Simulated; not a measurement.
# BeTe, PBE: a self-consistent calculation at fixed positions

Program: an electronic-structure code (development build), plane waves with its own PAW datasets. The cell matches entry 9008838 of the Crystallography Open Database, at 1.048 times its volume per atom.

## Input

Lengths are in Å, energies in eV and positions fractional. Keys for the starting density, mixing and convergence are left out.

```yaml
crystal:
  lattice:
    - [0.0, 2.814105, 2.814105]
    - [2.814105, 0.0, 2.814105]
    - [2.814105, 2.814105, 0.0]
  atoms:
    - { symbol: Be, position: [0.0, 0.0, 0.0] }
    - { symbol: Te, position: [0.25, 0.25, 0.25] }
kpoints:
  mp_grid: { grid: [6, 6, 6], shift: [0.0, 0.0, 0.0] }
magnetization:
  spin_polarized: false
scf:
  occupations: { method: fermi_dirac }
  lower_state_search: "off"
hamiltonian:
  pseudopotentials: { kind: paw }
  xc: pbe
basis:
  ecutwfc: 420
```

## Result

- Free energy: -7073.4361 eV per cell, -3536.7181 eV per atom (its zero depends on the PAW datasets)
- Energy extrapolated to zero smearing: -7073.4361 eV per cell
- Valence electrons: 18
- k-points at the start of the run: 16
- Spin: not polarised

Electrons near each atom are the smooth valence density's integral over a sphere (radii in Å: Be 1.31, Te 1.40). The spheres may overlap, only waves up to 11 Å⁻¹ are summed, and the values aren't ionic charges.

| Atom | Electrons |
|---|---|
| Be 1 | 1.93 |
| Te 2 | 14.29 |

Long-wave Fourier components of the smooth valence density, as its integral over the cell times exp(-iG·r), in electrons:

| h k l | d, Å | Re | Im |
|---|---|---|---|
| 0 0 1 | 3.249 | 0.69 | -10.1 |
| 0 1 0 | 3.249 | 0.69 | -10.1 |
| 1 0 0 | 3.249 | 0.69 | -10.1 |
| 1 1 1 | 3.249 | 0.69 | 10.1 |
| 0 1 1 | 2.814 | -8.43 | 0.00 |
| 1 0 1 | 2.814 | -8.43 | 0.00 |
| 1 1 0 | 2.814 | -8.43 | 0.00 |
| 0 1 -1 | 1.990 | 5.95 | 0.00 |
| 1 0 -1 | 1.990 | 5.95 | 0.00 |
| 1 1 2 | 1.990 | 5.95 | 0.00 |
| 1 2 1 | 1.990 | 5.95 | 0.00 |
| 1 -1 0 | 1.990 | 5.95 | 0.00 |
| 2 1 1 | 1.990 | 5.95 | 0.00 |
| 0 1 2 | 1.697 | -0.10 | 4.65 |

This state isn't known to be the ground state.
